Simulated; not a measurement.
# Ag4S4, r2SCAN: a self-consistent calculation at fixed positions

Program: an electronic-structure code (development build), plane waves with its own PAW datasets. The cell is a known structure type with other elements put in, then strained and with its atoms displaced. It was generated, and needn't be a real material.

## Input

Lengths are in Å, energies in eV and positions fractional. Keys for the starting density, mixing and convergence are left out.

```yaml
crystal:
  lattice:
    - [-3.75593, 3.712609, 3.11338]
    - [3.775799, -3.777211, 3.210562]
    - [3.749, 3.770281, -3.187703]
  atoms:
    - { symbol: Ag, position: [0.235199, 0.242717, 0.991237] }
    - { symbol: Ag, position: [0.754985, 0.763413, 0.997137] }
    - { symbol: Ag, position: [0.756778, 0.262856, 0.513346] }
    - { symbol: Ag, position: [0.256385, 0.761594, 0.504708] }
    - { symbol: S, position: [0.658116, 0.176444, 0.830421] }
    - { symbol: S, position: [0.187762, 0.332671, 0.500665] }
    - { symbol: S, position: [0.311266, 0.817492, 0.136923] }
    - { symbol: S, position: [0.832505, 0.695658, 0.522956] }
kpoints:
  mp_grid: { grid: [4, 4, 4], shift: [0.5, 0.5, 0.0] }
magnetization:
  spin_polarized: false
scf:
  occupations: { method: gaussian, width: 0.2202 }
  lower_state_search: "off"
hamiltonian:
  pseudopotentials: { kind: paw }
  xc: r2scan
basis:
  ecutwfc: 500
```

## Result

- Free energy: -34035.3719 eV per cell, -4254.4215 eV per atom (its zero depends on the PAW datasets)
- Energy extrapolated to zero smearing: -34035.2404 eV per cell
- Valence electrons: 100
- k-points at the start of the run: 32
- Spin: not polarised

Electrons near each atom are the smooth valence density's integral over a sphere (radii in Å: Ag 1.40, S 1.32). The spheres may overlap, only waves up to 11 Å⁻¹ are summed, and the values aren't ionic charges.

| Atom | Electrons |
|---|---|
| Ag 1 | 17.73 |
| Ag 2 | 17.73 |
| Ag 3 | 18.13 |
| Ag 4 | 18.17 |
| S 5 | 5.25 |
| S 6 | 5.12 |
| S 7 | 5.09 |
| S 8 | 5.12 |

Long-wave Fourier components of the smooth valence density, as its integral over the cell times exp(-iG·r), in electrons:

| h k l | d, Å | Re | Im |
|---|---|---|---|
| 1 -1 0 | 5.310 | -3.29 | -0.08 |
| 0 0 1 | 5.301 | -3.84 | 4.27 |
| 0 1 -1 | 4.878 | 0.62 | 0.27 |
| 0 1 0 | 4.856 | 2.08 | 0.38 |
| 1 0 -1 | 4.826 | 3.00 | -0.07 |
| 1 0 0 | 4.782 | 1.83 | -0.59 |
| 1 -1 -1 | 3.762 | 48.5 | 2.67 |
| 1 -1 1 | 3.741 | 49.6 | 1.40 |
| 1 1 -1 | 3.161 | -40.8 | 1.88 |
| 1 -2 0 | 2.988 | -5.02 | -0.56 |
| 1 -2 1 | 2.987 | 9.44 | 0.80 |
| 0 1 -2 | 2.977 | -5.74 | 0.74 |
| 1 0 -2 | 2.971 | 5.87 | -0.53 |
| 0 1 1 | 2.962 | 9.55 | 0.25 |

This state isn't known to be the ground state.
